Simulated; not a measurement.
# GaS, PBE with spin-orbit coupling: a self-consistent calculation at fixed positions

Program: an electronic-structure code (development build), plane waves with its own PAW datasets. The cell is a known structure type with other elements put in, at an estimated volume. It was generated, and needn't be a real material.

## Input

Lengths are in Å, energies in eV and positions fractional. Keys for the starting density, mixing and convergence are left out.

```yaml
crystal:
  lattice:
    - [0.0, 2.721701, 2.721701]
    - [2.721701, 0.0, 2.721701]
    - [2.721701, 2.721701, 0.0]
  atoms:
    - { symbol: Ga, position: [0.0, 0.0, 0.0] }
    - { symbol: S, position: [0.5, 0.5, 0.5] }
kpoints:
  mp_grid: { grid: [6, 6, 6], shift: [0.0, 0.0, 0.0] }
magnetization:
  noncollinear: true
  spin_orbit: true
scf:
  occupations: { method: fermi_dirac }
hamiltonian:
  pseudopotentials: { kind: paw_fr }
  xc: pbe
basis:
  ecutwfc: 420
```

## Result

- Free energy: -4685.8426 eV per cell, -2342.9213 eV per atom (its zero depends on the PAW datasets)
- Energy extrapolated to zero smearing: -4685.8189 eV per cell
- Valence electrons: 19
- k-points at the start of the run: 16
- Spin: spinor wavefunctions, with every site's spin moment under 0.01 μB

Electrons near each atom are the smooth valence density's integral over a sphere (radii in Å: Ga 1.40, S 1.32). The spheres may overlap, only waves up to 11 Å⁻¹ are summed, and the values aren't ionic charges.

| Atom | Electrons |
|---|---|
| Ga 1 | 11.67 |
| S 2 | 5.22 |

Long-wave Fourier components of the smooth valence density, as its integral over the cell times exp(-iG·r), in electrons:

| h k l | d, Å | Re | Im |
|---|---|---|---|
| 0 1 0 | 3.143 | 6.42 | 0.00 |
| 1 0 0 | 3.143 | 6.42 | 0.00 |
| 1 1 1 | 3.143 | 6.42 | 0.00 |
| 0 0 1 | 3.143 | 6.42 | 0.00 |
| 0 1 1 | 2.722 | 10.7 | 0.00 |
| 1 0 1 | 2.722 | 10.7 | 0.00 |
| 1 1 0 | 2.722 | 10.7 | 0.00 |
| 1 1 2 | 1.925 | 7.38 | 0.00 |
| 1 2 1 | 1.925 | 7.38 | 0.00 |
| 1 -1 0 | 1.925 | 7.38 | 0.00 |
| 2 1 1 | 1.925 | 7.38 | 0.00 |
| 0 1 -1 | 1.925 | 7.38 | 0.00 |
| 1 0 -1 | 1.925 | 7.38 | 0.00 |
| 0 2 1 | 1.641 | 5.75 | 0.00 |

This state isn't known to be the ground state.
